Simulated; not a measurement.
# Ba2MnTeO6, PBE: a self-consistent calculation at fixed positions

Program: an electronic-structure code (development build), plane waves with its own PAW datasets. The cell matches entry 4003662 of the Crystallography Open Database, at 1.002 times its volume per atom.

## Input

Lengths are in Å, energies in eV and positions fractional. Keys for the starting density, mixing and convergence are left out.

```yaml
crystal:
  lattice:
    - [0.0, 4.107294, 4.107294]
    - [4.107294, 0.0, 4.107294]
    - [4.107294, 4.107294, 0.0]
  atoms:
    - { symbol: Ba, position: [0.25, 0.25, 0.25] }
    - { symbol: Ba, position: [0.75, 0.75, 0.75] }
    - { symbol: Mn, position: [0.0, 0.0, 0.0] }
    - { symbol: Te, position: [0.5, 0.5, 0.5] }
    - { symbol: O, position: [0.73535, 0.26465, 0.26465] }
    - { symbol: O, position: [0.26465, 0.73535, 0.26465] }
    - { symbol: O, position: [0.26465, 0.73535, 0.73535] }
    - { symbol: O, position: [0.73535, 0.26465, 0.73535] }
    - { symbol: O, position: [0.26465, 0.26465, 0.73535] }
    - { symbol: O, position: [0.73535, 0.73535, 0.26465] }
kpoints:
  mp_grid: { grid: [4, 4, 4], shift: [0.0, 0.0, 0.0] }
magnetization:
  spin_polarized: false
scf:
  occupations: { method: fermi_dirac }
  lower_state_search: "off"
hamiltonian:
  pseudopotentials: { kind: paw }
  xc: pbe
basis:
  ecutwfc: 420
```

## Result

- Free energy: -26184.6354 eV per cell, -2618.4635 eV per atom (its zero depends on the PAW datasets)
- Energy extrapolated to zero smearing: -26184.4458 eV per cell
- Valence electrons: 87
- k-points at the start of the run: 8
- Spin: not polarised

Electrons near each atom are the smooth valence density's integral over a sphere (radii in Å: Ba 1.40, Mn 1.40, Te 1.40, O 0.95). The spheres may overlap, only waves up to 11 Å⁻¹ are summed, and the values aren't ionic charges.

| Atom | Electrons |
|---|---|
| Ba 1 | 7.39 |
| Ba 2 | 7.39 |
| Mn 3 | 14.25 |
| Te 4 | 15.34 |
| O 5 | 5.72 |
| O 6 | 5.72 |
| O 7 | 5.72 |
| O 8 | 5.72 |
| O 9 | 5.72 |
| O 10 | 5.72 |

Long-wave Fourier components of the smooth valence density, as its integral over the cell times exp(-iG·r), in electrons:

| h k l | d, Å | Re | Im |
|---|---|---|---|
| 0 0 1 | 4.743 | -2.62 | 0.00 |
| 0 1 0 | 4.743 | -2.62 | 0.00 |
| 1 0 0 | 4.743 | -2.62 | 0.00 |
| 1 1 1 | 4.743 | -2.62 | 0.00 |
| 0 1 1 | 4.107 | 23.1 | 0.00 |
| 1 0 1 | 4.107 | 23.1 | 0.00 |
| 1 1 0 | 4.107 | 23.1 | 0.00 |
| 0 1 -1 | 2.904 | 16.9 | 0.00 |
| 1 0 -1 | 2.904 | 16.9 | 0.00 |
| 1 1 2 | 2.904 | 16.9 | 0.00 |
| 1 2 1 | 2.904 | 16.9 | 0.00 |
| 1 -1 0 | 2.904 | 16.9 | 0.00 |
| 2 1 1 | 2.904 | 16.9 | 0.00 |
| 0 1 2 | 2.477 | 2.12 | 0.00 |

This state isn't known to be the ground state.
